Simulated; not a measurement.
# Mn2Ge2Mg2, PBE: a self-consistent calculation at fixed positions

Program: an electronic-structure code (development build), plane waves with its own PAW datasets. The cell is strained, with displaced atoms. It was generated, and needn't be a real material.

## Input

Lengths are in Å, energies in eV and positions fractional. Keys for the starting density, mixing and convergence are left out.

```yaml
crystal:
  lattice:
    - [4.20632, 0.017085, 0.022256]
    - [0.017085, 3.831192, -0.087469]
    - [0.036731, -0.144357, 6.539654]
  atoms:
    - { symbol: Mn, position: [0.729021, 0.317784, 0.547262] }
    - { symbol: Mn, position: [0.194548, 0.768241, 0.433749] }
    - { symbol: Ge, position: [0.281624, 0.23553, 0.742189] }
    - { symbol: Ge, position: [0.847615, 0.693946, 0.220739] }
    - { symbol: Mg, position: [0.248718, 0.144835, 0.148806] }
    - { symbol: Mg, position: [0.761203, 0.70437, 0.815407] }
kpoints:
  mp_grid: { grid: [4, 5, 3], shift: [0.5, 0.5, 0.5] }
magnetization:
  spin_polarized: false
scf:
  occupations: { method: fermi_dirac }
  lower_state_search: "off"
hamiltonian:
  pseudopotentials: { kind: paw }
  xc: pbe
basis:
  ecutwfc: 420
```

## Result

- Free energy: -20231.8151 eV per cell, -3371.9692 eV per atom (its zero depends on the PAW datasets)
- Energy extrapolated to zero smearing: -20231.6611 eV per cell
- Valence electrons: 78
- k-points at the start of the run: 30
- Spin: not polarised

Electrons near each atom are the smooth valence density's integral over a sphere (radii in Å: Mn 1.40, Ge 1.40, Mg 1.40). The spheres may overlap, only waves up to 11 Å⁻¹ are summed, and the values aren't ionic charges.

| Atom | Electrons |
|---|---|
| Mn 1 | 14.52 |
| Mn 2 | 14.74 |
| Ge 3 | 13.11 |
| Ge 4 | 13.40 |
| Mg 5 | 9.16 |
| Mg 6 | 9.19 |

Long-wave Fourier components of the smooth valence density, as its integral over the cell times exp(-iG·r), in electrons:

| h k l | d, Å | Re | Im |
|---|---|---|---|
| 0 0 1 | 6.534 | -15.1 | -0.32 |
| 1 0 0 | 4.206 | 7.57 | -1.22 |
| 0 1 0 | 3.828 | -3.77 | 1.72 |
| 1 0 1 | 3.555 | -2.69 | -10.1 |
| 1 0 -1 | 3.519 | 1.32 | 9.26 |
| 0 1 -1 | 3.370 | -11.6 | 4.34 |
| 0 0 2 | 3.267 | -10.4 | -4.33 |
| 0 1 1 | 3.240 | 20.0 | -1.93 |
| 1 1 0 | 2.844 | -11.2 | -2.93 |
| 1 -1 0 | 2.819 | 8.79 | -26.9 |
| 1 1 -1 | 2.632 | -25.1 | 1.17 |
| 1 -1 1 | 2.627 | 15.6 | 10.3 |
| 1 0 2 | 2.594 | 0.23 | 2.97 |
| 1 1 1 | 2.583 | -22.6 | -5.30 |

This state isn't known to be the ground state.
